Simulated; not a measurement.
# Hf4Si4Pd4, r2SCAN: a self-consistent calculation at fixed positions

Program: an electronic-structure code (development build), plane waves with its own PAW datasets. The cell is strained, with displaced atoms. It was generated, and needn't be a real material.

## Input

Lengths are in Å, energies in eV and positions fractional. Keys for the starting density, mixing and convergence are left out.

```yaml
crystal:
  lattice:
    - [6.556052, 0.00174, -0.061313]
    - [0.001026, 3.790916, 0.016974]
    - [-0.070599, 0.033147, 7.824617]
  atoms:
    - { symbol: Hf, position: [0.040704, 0.243353, 0.182669] }
    - { symbol: Hf, position: [0.498066, 0.627447, 0.635881] }
    - { symbol: Hf, position: [0.561096, 0.287561, 0.31433] }
    - { symbol: Hf, position: [0.98769, 0.785941, 0.825706] }
    - { symbol: Si, position: [0.749326, 0.262699, 0.627073] }
    - { symbol: Si, position: [0.759985, 0.669295, 0.137082] }
    - { symbol: Si, position: [0.284835, 0.323135, 0.835202] }
    - { symbol: Si, position: [0.195112, 0.730508, 0.34297] }
    - { symbol: Pd, position: [0.137087, 0.207456, 0.564113] }
    - { symbol: Pd, position: [0.382181, 0.721621, 0.029818] }
    - { symbol: Pd, position: [0.657922, 0.297014, 0.95651] }
    - { symbol: Pd, position: [0.853434, 0.700796, 0.448644] }
kpoints:
  mp_grid: { grid: [3, 5, 3], shift: [0.5, 0.5, 0.5] }
magnetization:
  spin_polarized: false
scf:
  occupations: { method: cold, width: 0.2683 }
  lower_state_search: "off"
hamiltonian:
  pseudopotentials: { kind: paw }
  xc: r2scan
basis:
  ecutwfc: 500
```

## Result

- Free energy: -93435.8817 eV per cell, -7786.3235 eV per atom (its zero depends on the PAW datasets)
- Energy extrapolated to zero smearing: -93435.8912 eV per cell
- Valence electrons: 192
- k-points at the start of the run: 23
- Spin: not polarised

Electrons near each atom are the smooth valence density's integral over a sphere (radii in Å: Hf 1.40, Si 1.40, Pd 1.40). The spheres may overlap, only waves up to 11 Å⁻¹ are summed, and the values aren't ionic charges.

| Atom | Electrons |
|---|---|
| Hf 1 | 24.20 |
| Hf 2 | 24.42 |
| Hf 3 | 24.11 |
| Hf 4 | 23.91 |
| Si 5 | 4.28 |
| Si 6 | 4.31 |
| Si 7 | 4.03 |
| Si 8 | 3.80 |
| Pd 9 | 17.60 |
| Pd 10 | 17.60 |
| Pd 11 | 17.76 |
| Pd 12 | 17.83 |

Long-wave Fourier components of the smooth valence density, as the integral over the cell of the density times exp(-iG·r), in electrons:

| h k l | d, Å | Re | Im |
|---|---|---|---|
| 0 0 1 | 7.823 | -3.41 | -1.98 |
| 1 0 0 | 6.555 | 0.91 | 7.89 |
| 1 0 -1 | 5.071 | -0.65 | -5.03 |
| 1 0 1 | 4.980 | 8.33 | -1.70 |
| 0 0 2 | 3.912 | 1.55 | -4.12 |
| 0 1 0 | 3.791 | -22.5 | -5.43 |
| 0 1 1 | 3.423 | -34.8 | -1.00 |
| 0 1 -1 | 3.400 | 48.1 | 0.56 |
| 1 0 -2 | 3.387 | 14.9 | -5.16 |
| 1 0 2 | 3.332 | -37.1 | 7.15 |
| 1 1 0 | 3.283 | 26.1 | -7.52 |
| 1 -1 0 | 3.281 | 24.4 | -9.58 |
| 2 0 0 | 3.278 | 51.5 | -18.1 |
| 1 -1 -1 | 3.044 | -32.6 | -9.71 |

This state isn't known to be the ground state.
